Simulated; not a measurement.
# Ga2Na2P4K4, r2SCAN +U: a self-consistent calculation at fixed positions

Program: an electronic-structure code (development build), plane waves with its own PAW datasets. The cell matches entry 8104512 of the Crystallography Open Database, at 1.025 times its volume per atom.

## Input

Lengths are in Å, energies in eV and positions fractional. Keys for the starting density, mixing and convergence are left out.

```yaml
crystal:
  lattice:
    - [0.0, 0.0, 6.454049]
    - [6.667805, 0.0, 0.0]
    - [3.333903, 7.305043, -3.227024]
  atoms:
    - { symbol: Ga, position: [0.75, 0.5, 0.0] }
    - { symbol: Ga, position: [0.25, 0.5, 0.0] }
    - { symbol: Na, position: [0.25, 0.0, 0.0] }
    - { symbol: Na, position: [0.75, 0.0, 0.0] }
    - { symbol: P, position: [0.59198, 0.60648, 0.18396] }
    - { symbol: P, position: [0.40802, 0.39352, 0.81604] }
    - { symbol: P, position: [0.90802, 0.79044, 0.81604] }
    - { symbol: P, position: [0.09198, 0.20956, 0.18396] }
    - { symbol: K, position: [0.82476, 0.41737, 0.64952] }
    - { symbol: K, position: [0.17524, 0.58263, 0.35048] }
    - { symbol: K, position: [0.67524, 0.06689, 0.35048] }
    - { symbol: K, position: [0.32476, 0.93311, 0.64952] }
kpoints:
  mp_grid: { grid: [3, 3, 3], shift: [0.0, 0.0, 0.0] }
magnetization:
  spin_polarized: false
scf:
  occupations: { method: fermi_dirac }
  lower_state_search: "off"
hamiltonian:
  pseudopotentials: { kind: paw }
  xc: r2scan
  hubbard:
    projectors: all-electron-ortho-atomic
    sites: [{ species: P, l: p, u_eff: 7.54 }]
basis:
  ecutwfc: 500
```

## Result

- Free energy: -19755.0953 eV per cell, -1646.2579 eV per atom (its zero depends on the PAW datasets)
- Energy extrapolated to zero smearing: -19755.0953 eV per cell
- Valence electrons: 100
- k-points at the start of the run: 8
- Spin: not polarised

Electrons near each atom are the smooth valence density's integral over a sphere (radii in Å: Ga 1.40, Na 1.40, P 1.39, K 1.40). The spheres may overlap, only waves up to 11 Å⁻¹ are summed, and the values aren't ionic charges.

| Atom | Electrons |
|---|---|
| Ga 1 | 11.94 |
| Ga 2 | 11.94 |
| Na 3 | 8.30 |
| Na 4 | 8.30 |
| P 5 | 4.62 |
| P 6 | 4.62 |
| P 7 | 4.62 |
| P 8 | 4.62 |
| K 9 | 7.82 |
| K 10 | 7.82 |
| K 11 | 7.82 |
| K 12 | 7.82 |

Eigenvalues of the Hubbard occupation matrices (for one spin):

- P 5 3p: 0.67 0.75 0.89
- P 6 3p: 0.67 0.75 0.89
- P 7 3p: 0.67 0.75 0.89
- P 8 3p: 0.67 0.75 0.89

Long-wave Fourier components of the smooth valence density, as its integral over the cell times exp(-iG·r), in electrons:

| h k l | d, Å | Re | Im |
|---|---|---|---|
| 0 0 1 | 7.305 | 29.3 | 0.00 |
| 0 1 0 | 6.066 | -10.8 | 0.00 |
| 0 1 1 | 6.066 | -10.8 | 0.00 |
| 0 1 2 | 3.933 | -5.97 | 0.00 |
| 0 1 -1 | 3.933 | -5.97 | 0.00 |
| 1 1 1 | 3.915 | 9.07 | 0.00 |
| 1 1 -1 | 3.915 | -9.07 | 0.00 |
| 1 -1 0 | 3.915 | -9.07 | 0.00 |
| 1 -1 -2 | 3.915 | 9.07 | 0.00 |
| 0 0 2 | 3.652 | 19.3 | 0.00 |
| 0 2 1 | 3.334 | 3.35 | 0.00 |
| 2 0 -1 | 3.227 | -1.69 | 0.00 |
| 0 2 0 | 3.033 | 41.0 | 0.00 |
| 0 2 2 | 3.033 | 41.0 | 0.00 |

This state isn't known to be the ground state.
